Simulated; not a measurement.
# CBr4, a composed functional: a self-consistent calculation at fixed positions

Program: an electronic-structure code (development build), plane waves with its own PAW datasets. The system is an isolated atom, molecule or cluster in a periodic box.

## Input

Lengths are in Å, energies in eV and positions fractional. Keys for the starting density, mixing and convergence are left out.

```yaml
crystal:
  lattice:
    - [10.827471, 0.0, 0.0]
    - [0.0, 11.220938, 0.0]
    - [0.0, 0.0, 11.225172]
  atoms:
    - { symbol: C, position: [0.497635915, 0.501206402, 0.502214598] }
    - { symbol: Br, position: [0.396904526, 0.620275521, 0.578932714] }
    - { symbol: Br, position: [0.606476424, 0.424656656, 0.620418734] }
    - { symbol: Br, position: [0.602805403, 0.568164513, 0.379581266] }
    - { symbol: Br, position: [0.393523576, 0.379724479, 0.423034005] }
kpoints:
  mp_grid: { grid: [1, 1, 1], shift: [0.0, 0.0, 0.0] }
magnetization:
  spin_polarized: false
scf:
  occupations: { method: fermi_dirac }
  lower_state_search: "off"
hamiltonian:
  pseudopotentials: { kind: paw }
  xc: { exchange: r2scan, correlation: pbe }
basis:
  ecutwfc: 500
```

## Result

- Free energy: -11420.2543 eV per cell, -2284.0509 eV per atom (its zero depends on the PAW datasets)
- Energy extrapolated to zero smearing: -11420.2543 eV per cell
- Valence electrons: 32
- k-points at the start of the run: 1
- Spin: not polarised

Electrons near each atom are the smooth valence density's integral over a sphere (radii in Å: C 1.06, Br 1.40). The spheres may overlap, only waves up to 11 Å⁻¹ are summed, and the values aren't ionic charges.

| Atom | Electrons |
|---|---|
| C 1 | 3.80 |
| Br 2 | 6.20 |
| Br 3 | 6.17 |
| Br 4 | 6.20 |
| Br 5 | 6.16 |

Long-wave Fourier components of the smooth valence density, as its integral over the cell times exp(-iG·r), in electrons:

| h k l | d, Å | Re | Im |
|---|---|---|---|
| 0 0 1 | 11.225 | -24.9 | 0.12 |
| 0 1 0 | 11.221 | -25.2 | -0.26 |
| 1 0 0 | 10.828 | -24.5 | -0.06 |
| 0 1 1 | 7.936 | 19.3 | 0.18 |
| 0 1 -1 | 7.936 | 19.8 | 0.21 |
| 1 0 1 | 7.793 | 19.1 | 1.09 |
| 1 0 -1 | 7.793 | 19.2 | 1.25 |
| 1 1 0 | 7.792 | 19.5 | -1.08 |
| 1 -1 0 | 7.792 | 19.2 | -1.27 |
| 1 1 1 | 6.401 | -14.9 | 4.17 |
| 1 1 -1 | 6.401 | -15.4 | -4.23 |
| 1 -1 1 | 6.401 | -15.2 | -4.11 |
| 1 -1 -1 | 6.401 | -14.9 | 4.30 |
| 0 0 2 | 5.613 | 9.98 | -0.14 |

This state isn't known to be the ground state.
